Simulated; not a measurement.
# Nb3Pd9, a composed functional: a self-consistent calculation at fixed positions

Program: an electronic-structure code (development build), plane waves with its own PAW datasets. The cell is a slab in vacuum. It was generated, and needn't be a real material.

## Input

Lengths are in Å, energies in eV and positions fractional. Keys for the starting density, mixing and convergence are left out.

```yaml
crystal:
  lattice:
    - [3.870907, 0.0, 0.0]
    - [2.043472, 4.290368, 0.0]
    - [0.0, 0.0, 26.83861629]
  atoms:
    - { symbol: Nb, position: [0.794289, 0.366521, 0.42635096] }
    - { symbol: Nb, position: [0.702235, 0.645529, 0.54471706] }
    - { symbol: Nb, position: [0.528231, 0.040816, 0.68329217] }
    - { symbol: Pd, position: [0.159299, 0.777921, 0.38435052] }
    - { symbol: Pd, position: [0.976743, 0.094881, 0.51794221] }
    - { symbol: Pd, position: [0.842025, 0.47877, 0.6471332] }
    - { symbol: Pd, position: [0.652148, 0.566459, 0.31670783] }
    - { symbol: Pd, position: [0.505695, 0.933713, 0.45995179] }
    - { symbol: Pd, position: [0.441212, 0.266033, 0.58033655] }
    - { symbol: Pd, position: [0.494913, 0.031487, 0.35408184] }
    - { symbol: Pd, position: [0.255834, 0.527937, 0.47708398] }
    - { symbol: Pd, position: [0.063881, 0.861342, 0.61003773] }
kpoints:
  mp_grid: { grid: [5, 4, 1], shift: [0.0, 0.5, 0.0] }
magnetization:
  spin_polarized: false
scf:
  occupations: { method: fermi_dirac }
  lower_state_search: "off"
hamiltonian:
  pseudopotentials: { kind: paw }
  xc: { exchange: rpw86, correlation: lyp }
efield:
  axis: 3
  dipole_correction: true
  amplitude: -0.093
basis:
  ecutwfc: 420
```

## Result

- Free energy: -76898.0538 eV per cell, -6408.1712 eV per atom (its zero depends on the PAW datasets)
- Energy extrapolated to zero smearing: -76897.8657 eV per cell
- Valence electrons: 201
- k-points at the start of the run: 10
- Spin: not polarised

Electrons near each atom are the smooth valence density's integral over a sphere (radii in Å: Nb 1.40, Pd 1.40). The spheres may overlap, only waves up to 11 Å⁻¹ are summed, and the values aren't ionic charges.

| Atom | Electrons |
|---|---|
| Nb 1 | 11.53 |
| Nb 2 | 11.55 |
| Nb 3 | 11.07 |
| Pd 4 | 17.75 |
| Pd 5 | 17.85 |
| Pd 6 | 17.44 |
| Pd 7 | 17.29 |
| Pd 8 | 17.83 |
| Pd 9 | 17.66 |
| Pd 10 | 17.67 |
| Pd 11 | 17.92 |
| Pd 12 | 17.61 |

Long-wave Fourier components of the smooth valence density, as its integral over the cell times exp(-iG·r), in electrons:

| h k l | d, Å | Re | Im |
|---|---|---|---|
| 0 0 1 | 26.839 | -154 | -3.51 |
| 0 0 2 | 13.419 | 52.6 | 1.99 |
| 0 0 3 | 8.946 | 22.2 | 3.29 |
| 0 0 4 | 6.710 | -30.3 | -5.47 |
| 0 0 5 | 5.368 | -2.12 | -0.15 |
| 0 0 6 | 4.473 | 25.4 | 10.2 |
| 0 1 0 | 4.290 | 4.93 | 10.3 |
| 0 1 1 | 4.237 | 7.99 | -3.94 |
| 0 1 -1 | 4.237 | -19.3 | -8.14 |
| 0 1 2 | 4.087 | -10.6 | 0.12 |
| 0 1 -2 | 4.087 | 22.0 | -6.68 |
| 0 1 3 | 3.869 | 7.06 | 1.04 |
| 0 1 -3 | 3.869 | -10.6 | 19.6 |
| 0 0 7 | 3.834 | -19.3 | -17.0 |

This state isn't known to be the ground state.
